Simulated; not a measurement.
# Y4Cd4, RPBE: a self-consistent calculation at fixed positions

Program: an electronic-structure code (development build), plane waves with its own PAW datasets. The cell is disordered. It was generated, and needn't be a real material.

## Input

Lengths are in Å, energies in eV and positions fractional. Keys for the starting density, mixing and convergence are left out.

```yaml
crystal:
  lattice:
    - [5.969693, 0.44751, -0.409462]
    - [0.237445, 7.065124, 0.126524]
    - [-0.84665, -0.149879, 6.06076]
  atoms:
    - { symbol: "Y", position: [0.859563, 0.33264, 0.160319] }
    - { symbol: "Y", position: [0.916462, 0.80055, 0.228522] }
    - { symbol: "Y", position: [0.365408, 0.260624, 0.787973] }
    - { symbol: "Y", position: [0.295414, 0.746116, 0.876471] }
    - { symbol: Cd, position: [0.864143, 0.418294, 0.669575] }
    - { symbol: Cd, position: [0.678715, 0.105796, 0.482282] }
    - { symbol: Cd, position: [0.752202, 0.786657, 0.717192] }
    - { symbol: Cd, position: [0.426062, 0.591518, 0.393183] }
kpoints:
  mp_grid: { grid: [3, 3, 3], shift: [0.0, 0.0, 0.5] }
magnetization:
  spin_polarized: false
scf:
  occupations: { method: fermi_dirac }
  lower_state_search: "off"
hamiltonian:
  pseudopotentials: { kind: paw }
  xc: rpbe
basis:
  ecutwfc: 420
```

## Result

- Free energy: -48470.9508 eV per cell, -6058.8688 eV per atom (its zero depends on the PAW datasets)
- Energy extrapolated to zero smearing: -48470.7927 eV per cell
- Valence electrons: 124
- k-points at the start of the run: 14
- Spin: not polarised

Electrons near each atom are the smooth valence density's integral over a sphere (radii in Å: Y 1.40, Cd 1.40). The spheres may overlap, only waves up to 11 Å⁻¹ are summed, and the values aren't ionic charges.

| Atom | Electrons |
|---|---|
| Y 1 | 8.79 |
| Y 2 | 8.79 |
| Y 3 | 8.76 |
| Y 4 | 8.77 |
| Cd 5 | 18.90 |
| Cd 6 | 18.87 |
| Cd 7 | 18.91 |
| Cd 8 | 18.73 |

Long-wave Fourier components of the smooth valence density, as the integral over the cell of the density times exp(-iG·r), in electrons:

| h k l | d, Å | Re | Im |
|---|---|---|---|
| 0 1 0 | 7.029 | -15.4 | 8.35 |
| 0 0 1 | 5.989 | -30.0 | 18.6 |
| 1 0 0 | 5.837 | -6.87 | 35.6 |
| 1 1 0 | 4.746 | 3.83 | 6.09 |
| 1 0 -1 | 4.694 | 25.2 | -24.5 |
| 0 1 1 | 4.583 | 1.56 | 3.27 |
| 0 1 -1 | 4.534 | 2.79 | 6.39 |
| 1 -1 0 | 4.272 | -8.72 | 13.5 |
| 1 1 -1 | 4.050 | -14.5 | 18.8 |
| 1 0 1 | 3.805 | 1.74 | -15.7 |
| 1 -1 -1 | 3.771 | -3.64 | -14.8 |
| 0 2 0 | 3.515 | -15.9 | 0.61 |
| 1 1 1 | 3.459 | 1.62 | -35.6 |
| 1 -1 1 | 3.244 | 14.1 | -13.8 |

This state isn't known to be the ground state.
